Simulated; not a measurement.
# K4OBr2, PBE: a self-consistent calculation at fixed positions

Program: an electronic-structure code (development build), plane waves with its own PAW datasets. The cell matches entry 9007797 of the Crystallography Open Database, at 0.993 times its volume per atom.

## Input

Lengths are in Å, energies in eV and positions fractional. Keys for the starting density, mixing and convergence are left out.

```yaml
crystal:
  lattice:
    - [0.0, 5.132148, 0.0]
    - [5.132148, 0.0, 0.0]
    - [2.566074, 2.566074, -8.242858]
  atoms:
    - { symbol: K, position: [0.5, 0.0, 0.0] }
    - { symbol: K, position: [0.0, 0.5, 0.0] }
    - { symbol: K, position: [0.1553, 0.1553, 0.6894] }
    - { symbol: K, position: [0.8447, 0.8447, 0.3106] }
    - { symbol: O, position: [0.0, 0.0, 0.0] }
    - { symbol: Br, position: [0.3539, 0.3539, 0.2922] }
    - { symbol: Br, position: [0.6461, 0.6461, 0.7078] }
kpoints:
  mp_grid: { grid: [4, 4, 3], shift: [0.0, 0.0, 0.5] }
magnetization:
  spin_polarized: false
scf:
  occupations: { method: fermi_dirac }
  lower_state_search: "off"
hamiltonian:
  pseudopotentials: { kind: paw }
  xc: pbe
basis:
  ecutwfc: 420
```

## Result

- Free energy: -12292.6722 eV per cell, -1756.0960 eV per atom (its zero depends on the PAW datasets)
- Energy extrapolated to zero smearing: -12292.6718 eV per cell
- Valence electrons: 56
- k-points at the start of the run: 17
- Spin: not polarised

Electrons near each atom are the smooth valence density's integral over a sphere (radii in Å: K 1.40, O 0.95, Br 1.40). The spheres may overlap, only waves up to 11 Å⁻¹ are summed, and the values aren't ionic charges.

| Atom | Electrons |
|---|---|
| K 1 | 7.91 |
| K 2 | 7.91 |
| K 3 | 7.85 |
| K 4 | 7.85 |
| O 5 | 5.58 |
| Br 6 | 6.09 |
| Br 7 | 6.09 |

Long-wave Fourier components of the smooth valence density, as its integral over the cell times exp(-iG·r), in electrons:

| h k l | d, Å | Re | Im |
|---|---|---|---|
| 0 0 1 | 8.243 | 13.0 | 0.00 |
| 0 1 0 | 4.900 | 7.31 | 0.00 |
| 0 1 1 | 4.900 | 7.31 | 0.00 |
| 1 0 0 | 4.900 | 7.31 | 0.00 |
| 1 0 1 | 4.900 | 7.31 | 0.00 |
| 0 0 2 | 4.121 | 1.43 | 0.00 |
| 0 1 2 | 3.751 | 1.23 | 0.00 |
| 0 1 -1 | 3.751 | 1.23 | 0.00 |
| 1 0 2 | 3.751 | 1.23 | 0.00 |
| 1 0 -1 | 3.751 | 1.23 | 0.00 |
| 1 1 1 | 3.629 | 13.1 | 0.00 |
| 1 -1 0 | 3.629 | 13.1 | 0.00 |
| 1 1 0 | 3.321 | -12.0 | 0.00 |
| 1 1 2 | 3.321 | -12.0 | 0.00 |

This state isn't known to be the ground state.
